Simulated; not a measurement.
# S7SrP2In, r2SCAN: a self-consistent calculation at fixed positions

Program: an electronic-structure code (development build), plane waves with its own PAW datasets. The cell is a known structure type with other elements put in, at an estimated volume. It was generated, and needn't be a real material.

## Input

Lengths are in Å, energies in eV and positions fractional. Keys for the starting density, mixing and convergence are left out.

```yaml
crystal:
  lattice:
    - [4.342271, 4.946624, 0.0]
    - [4.342271, -4.946624, 0.0]
    - [0.97028, 0.0, -6.191862]
  atoms:
    - { symbol: S, position: [0.7083, 0.6281, 0.296] }
    - { symbol: S, position: [0.3719, 0.2917, 0.704] }
    - { symbol: S, position: [0.8905, 0.5137, 0.824] }
    - { symbol: S, position: [0.4863, 0.1095, 0.176] }
    - { symbol: Sr, position: [0.916, 0.084, 0.5] }
    - { symbol: P, position: [0.9627, 0.6395, 0.0868] }
    - { symbol: P, position: [0.3605, 0.0373, 0.9132] }
    - { symbol: In, position: [0.5, 0.5, 0.0] }
    - { symbol: S, position: [0.0375, 0.9625, 0.0] }
    - { symbol: S, position: [0.1772, 0.5294, 0.2538] }
    - { symbol: S, position: [0.4706, 0.8228, 0.7462] }
kpoints:
  mp_grid: { grid: [3, 3, 3], shift: [0.5, 0.5, 0.5] }
magnetization:
  spin_polarized: false
scf:
  occupations: { method: fermi_dirac, width: 0.0189 }
  lower_state_search: "off"
hamiltonian:
  pseudopotentials: { kind: paw }
  xc: r2scan
basis:
  ecutwfc: 500
```

## Result

- Free energy: -17032.7562 eV per cell, -1548.4324 eV per atom (its zero depends on the PAW datasets)
- Energy extrapolated to zero smearing: -17032.7527 eV per cell
- Valence electrons: 75
- k-points at the start of the run: 10
- Spin: not polarised

Electrons near each atom are the smooth valence density's integral over a sphere (radii in Å: S 1.32, Sr 1.40, P 1.39, In 1.40). The spheres may overlap, only waves up to 11 Å⁻¹ are summed, and the values aren't ionic charges.

| Atom | Electrons |
|---|---|
| S 1 | 5.52 |
| S 2 | 5.52 |
| S 3 | 5.51 |
| S 4 | 5.51 |
| Sr 5 | 7.85 |
| P 6 | 5.74 |
| P 7 | 5.74 |
| In 8 | 11.51 |
| S 9 | 5.57 |
| S 10 | 5.52 |
| S 11 | 5.52 |

Long-wave Fourier components of the smooth valence density, as its integral over the cell times exp(-iG·r), in electrons:

| h k l | d, Å | Re | Im |
|---|---|---|---|
| 0 1 0 | 6.482 | -6.96 | 0.74 |
| 1 0 0 | 6.482 | -6.96 | -0.74 |
| 0 0 1 | 6.192 | 16.2 | 0.00 |
| 1 -1 0 | 4.947 | 10.7 | -5.30 |
| 0 1 1 | 4.764 | -7.24 | 8.56 |
| 1 0 1 | 4.764 | -7.24 | -8.56 |
| 1 1 0 | 4.290 | 2.02 | 0.00 |
| 0 1 -1 | 4.237 | -12.1 | 1.07 |
| 1 0 -1 | 4.237 | -12.1 | -1.07 |
| 1 -1 1 | 3.865 | 3.49 | -11.9 |
| 1 -1 -1 | 3.865 | 3.49 | -11.9 |
| 1 1 1 | 3.813 | 8.00 | 0.00 |
| 1 1 -1 | 3.296 | -2.88 | 0.00 |
| 0 2 0 | 3.241 | 16.1 | -9.27 |

This state isn't known to be the ground state.
